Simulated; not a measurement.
# ReO6YSr2, a composed functional: a self-consistent calculation at fixed positions

Program: an electronic-structure code (development build), plane waves with its own PAW datasets. The cell is a slab in vacuum. It was generated, and needn't be a real material.

## Input

Lengths are in Å, energies in eV and positions fractional. Keys for the starting density, mixing and convergence are left out.

```yaml
crystal:
  lattice:
    - [6.003237, 0.0, 0.0]
    - [2.823111, -5.090363, 0.0]
    - [0.0, 0.0, 20.69063023]
  atoms:
    - { symbol: Re, position: [0.145094, 0.11819, 0.46913884] }
    - { symbol: O, position: [0.976042, 0.452389, 0.52771365] }
    - { symbol: O, position: [0.300872, 0.290711, 0.41110079] }
    - { symbol: O, position: [0.296024, 0.791889, 0.41081397] }
    - { symbol: O, position: [0.964794, 0.951026, 0.52968014] }
    - { symbol: O, position: [0.47376, 0.935798, 0.52863285] }
    - { symbol: O, position: [0.783942, 0.303755, 0.41209685] }
    - { symbol: "Y", position: [0.815694, 0.776337, 0.58918603] }
    - { symbol: Sr, position: [0.452142, 0.480909, 0.52377505] }
    - { symbol: Sr, position: [0.773788, 0.800557, 0.41858246] }
kpoints:
  mp_grid: { grid: [4, 4, 1], shift: [0.0, 0.0, 0.0] }
magnetization:
  spin_polarized: false
scf:
  occupations: { method: fermi_dirac, width: 0.1087 }
  lower_state_search: "off"
hamiltonian:
  pseudopotentials: { kind: paw }
  xc: { exchange: r2scan, correlation: pbe }
efield:
  axis: 3
  dipole_correction: true
basis:
  ecutwfc: 500
```

## Result

- Free energy: -25262.0955 eV per cell, -2526.2096 eV per atom (its zero depends on the PAW datasets)
- Energy extrapolated to zero smearing: -25261.9592 eV per cell
- Valence electrons: 82
- k-points at the start of the run: 10
- Spin: not polarised

Electrons near each atom are the smooth valence density's integral over a sphere (radii in Å: Re 1.40, O 0.95, Y 1.40, Sr 1.40). The spheres may overlap, only waves up to 11 Å⁻¹ are summed, and the values aren't ionic charges.

| Atom | Electrons |
|---|---|
| Re 1 | 13.37 |
| O 2 | 5.72 |
| O 3 | 5.51 |
| O 4 | 5.52 |
| O 5 | 5.70 |
| O 6 | 5.69 |
| O 7 | 5.48 |
| Y 8 | 9.13 |
| Sr 9 | 7.93 |
| Sr 10 | 7.89 |

Long-wave Fourier components of the smooth valence density, as its integral over the cell times exp(-iG·r), in electrons:

| h k l | d, Å | Re | Im |
|---|---|---|---|
| 0 0 1 | 20.691 | -74.6 | -6.82 |
| 0 0 2 | 10.345 | 55.3 | 11.2 |
| 0 0 3 | 6.897 | -30.8 | -11.2 |
| 1 0 0 | 5.250 | 7.87 | -1.15 |
| 0 0 4 | 5.173 | 8.56 | 6.38 |
| 1 1 0 | 5.091 | -7.31 | -6.71 |
| 0 1 0 | 5.090 | 8.27 | 2.60 |
| 1 0 1 | 5.089 | -12.3 | 3.04 |
| 1 0 -1 | 5.089 | -2.55 | 1.13 |
| 1 1 1 | 4.944 | 1.86 | 4.31 |
| 1 1 -1 | 4.944 | 10.6 | 9.73 |
| 0 1 1 | 4.943 | -13.3 | -2.56 |
| 0 1 -1 | 4.943 | -2.42 | -0.47 |
| 1 0 2 | 4.682 | 14.4 | -5.72 |

This state isn't known to be the ground state.
